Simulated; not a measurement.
# Li4Pr2Rb2, PBE +U: a self-consistent calculation at fixed positions

Program: an electronic-structure code (development build), plane waves with its own PAW datasets. The cell is a known structure type with other elements put in, at an estimated volume. It was generated, and needn't be a real material.

## Input

Lengths are in Å, energies in eV and positions fractional. Keys for the starting density, mixing and convergence are left out.

```yaml
crystal:
  lattice:
    - [2.02315605, 3.50420926, 0.0]
    - [6.06946612, -3.50420926, 0.0]
    - [-2.02315504, 1.16807009, 7.33047549]
  atoms:
    - { symbol: Li, position: [0.0, 0.23421, 0.70263] }
    - { symbol: Li, position: [0.5, 0.73421, 0.70263] }
    - { symbol: Li, position: [0.0, 0.76579, 0.29737] }
    - { symbol: Li, position: [0.5, 0.26579, 0.29737] }
    - { symbol: Pr, position: [0.0, 0.5, 0.5], spin: 2.0 }
    - { symbol: Pr, position: [0.5, 0.0, 0.5], spin: 2.0 }
    - { symbol: Rb, position: [0.0, 0.0, 0.0] }
    - { symbol: Rb, position: [0.5, 0.5, 0.0] }
kpoints:
  mp_grid: { grid: [5, 3, 3], shift: [0.5, 0.5, 0.5] }
magnetization:
  spin_polarized: true
scf:
  occupations: { method: gaussian, width: 0.0302 }
hamiltonian:
  pseudopotentials: { kind: paw }
  xc: pbe
  hubbard:
    projectors: all-electron-ortho-atomic
    sites: [{ species: Pr, l: f, u: 5.67, j: 0.4 }]
basis:
  ecutwfc: 420
```

## Result

- Free energy: -21214.9278 eV per cell, -2651.8660 eV per atom (its zero depends on the PAW datasets)
- Energy extrapolated to zero smearing: -21214.9269 eV per cell
- Valence electrons: 56
- k-points at the start of the run: 23 (the crystal's symmetry wasn't imposed)
- Spin: collinear
- Total spin moment of the cell: about 8.0 μB

Electrons near each atom are the smooth valence density's integral over a sphere (radii in Å: Li 1.40, Pr 1.40, Rb 1.40). The spheres may overlap, only waves up to 11 Å⁻¹ are summed, and the values aren't ionic charges. The spin moments are the program's own, from other spheres that don't overlap.

| Atom | Electrons | Spin moment, μB |
|---|---|---|
| Li 1 | 2.79 | 0.18 |
| Li 2 | 2.79 | 0.18 |
| Li 3 | 2.79 | 0.18 |
| Li 4 | 2.79 | 0.18 |
| Pr 5 | 10.52 | 2.38 |
| Pr 6 | 10.52 | 2.38 |
| Rb 7 | 7.51 | 0.04 |
| Rb 8 | 7.51 | 0.04 |

Long-wave Fourier components of the smooth valence density, as its integral over the cell times exp(-iG·r), in electrons:

| h k l | d, Å | Re | Im |
|---|---|---|---|
| 0 0 1 | 7.330 | -10.1 | 0.00 |
| 0 0 2 | 3.665 | 17.6 | 0.00 |
| 1 -1 0 | 3.461 | -2.61 | 0.00 |
| 1 1 0 | 3.461 | -2.61 | 0.00 |
| 0 2 -1 | 3.461 | -2.62 | 0.00 |
| 1 -1 1 | 3.339 | 14.7 | 0.00 |
| 1 1 -1 | 3.339 | 14.7 | 0.00 |
| 0 2 0 | 3.339 | 14.7 | 0.00 |
| 1 -1 -1 | 2.955 | 25.3 | 0.00 |
| 1 1 1 | 2.955 | 25.3 | 0.00 |
| 0 2 -2 | 2.955 | 25.3 | 0.00 |
| 1 -1 2 | 2.741 | 1.04 | 0.00 |
| 1 1 -2 | 2.741 | 1.04 | 0.00 |
| 0 2 1 | 2.741 | 1.00 | 0.00 |

This state isn't known to be the ground state. An open f shell has many self-consistent states, and a run often ends in a higher one.
